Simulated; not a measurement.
# Tl2S4Cr2, LDA +U: a self-consistent calculation at fixed positions

Program: an electronic-structure code (development build), plane waves with its own PAW datasets. The cell is a known structure type with other elements put in, at an estimated volume. It was generated, and needn't be a real material.

## Input

Lengths are in Å, energies in eV and positions fractional. Keys for the starting density, mixing and convergence are left out.

```yaml
crystal:
  lattice:
    - [0.0, 5.54314926, 0.0]
    - [5.54314926, 0.0, 0.0]
    - [2.77157512, 2.77157512, -5.54860276]
  atoms:
    - { symbol: Tl, position: [0.5, 0.5, 0.0] }
    - { symbol: Tl, position: [0.25, 0.75, 0.5] }
    - { symbol: S, position: [0.375, 0.315, 0.75] }
    - { symbol: S, position: [0.685, 0.125, 0.25] }
    - { symbol: S, position: [0.875, 0.935, 0.75] }
    - { symbol: S, position: [0.065, 0.625, 0.25] }
    - { symbol: Cr, position: [0.0, 0.0, 0.0], spin: 3, spin_axis: [0.31685, 0.70516, -0.63432] }
    - { symbol: Cr, position: [0.75, 0.25, 0.5], spin: 3, spin_axis: [-0.44461, 0.10028, 0.89009] }
kpoints:
  mp_grid: { grid: [4, 4, 3], shift: [0.0, 0.0, 0.5] }
magnetization:
  noncollinear: true
  spin_orbit: false
scf:
  occupations: { method: fermi_dirac }
hamiltonian:
  pseudopotentials: { kind: paw }
  xc: lda
  hubbard:
    projectors: all-electron-ortho-atomic
    sites: [{ species: Cr, l: d, u_eff: 2.44 }]
basis:
  ecutwfc: 420
```

## Result

- Free energy: -32415.0697 eV per cell, -4051.8837 eV per atom (its zero depends on the PAW datasets)
- Energy extrapolated to zero smearing: -32415.0079 eV per cell
- Valence electrons: 78
- k-points at the start of the run: 48
- Spin: spinor wavefunctions
- Total spin moment of the cell: about (-1.0, 6.3, 2.0) μB

Electrons near each atom are the smooth valence density's integral over a sphere (radii in Å: Tl 1.40, S 1.32, Cr 1.40). The spheres may overlap, only waves up to 11 Å⁻¹ are summed, and the values aren't ionic charges. The spin moments are the program's own, under a smooth weight round each atom that overlaps its neighbours', so an atom can show some of a neighbour's spin and they needn't add up to the total.

| Atom | Electrons | Spin moment (x, y, z), μB |
|---|---|---|
| Tl 1 | 11.40 | 0.00, -0.02, -0.01 |
| Tl 2 | 11.40 | 0.00, -0.02, -0.01 |
| S 3 | 5.52 | 0.00, 0.01, 0.00 |
| S 4 | 5.52 | 0.00, 0.01, 0.00 |
| S 5 | 5.52 | 0.00, 0.01, 0.00 |
| S 6 | 5.52 | 0.00, 0.01, 0.00 |
| Cr 7 | 13.76 | -0.45, 2.84, 0.90 |
| Cr 8 | 13.76 | -0.45, 2.85, 0.90 |

Eigenvalues of the Hubbard occupation matrices (spin and orbital together):

- Cr 7 3d: 0.08 0.11 0.14 0.17 0.17 0.78 0.78 0.82 0.93 0.94
- Cr 8 3d: 0.08 0.11 0.14 0.17 0.17 0.78 0.78 0.82 0.93 0.94

Long-wave Fourier components of the smooth valence density, as its integral over the cell times exp(-iG·r), in electrons:

| h k l | d, Å | Re | Im |
|---|---|---|---|
| 0 1 1 | 4.959 | 4.15 | 4.15 |
| 1 0 1 | 4.959 | 4.15 | -4.15 |
| 0 1 0 | 4.959 | 4.15 | -4.15 |
| 1 0 0 | 4.959 | 4.15 | 4.15 |
| 1 1 2 | 3.201 | 34.3 | -10.9 |
| 1 -1 1 | 3.201 | 34.3 | 10.9 |
| 1 -1 -1 | 3.201 | 34.3 | -10.9 |
| 1 1 0 | 3.201 | 34.3 | 10.9 |
| 0 1 2 | 3.077 | 1.00 | -1.00 |
| 1 0 2 | 3.077 | 1.00 | 1.00 |
| 0 1 -1 | 3.077 | 1.00 | 1.00 |
| 1 0 -1 | 3.077 | 1.00 | -1.00 |
| 0 0 2 | 2.774 | 21.5 | 0.00 |
| 0 2 1 | 2.772 | 22.7 | 0.00 |

This state isn't known to be the ground state.
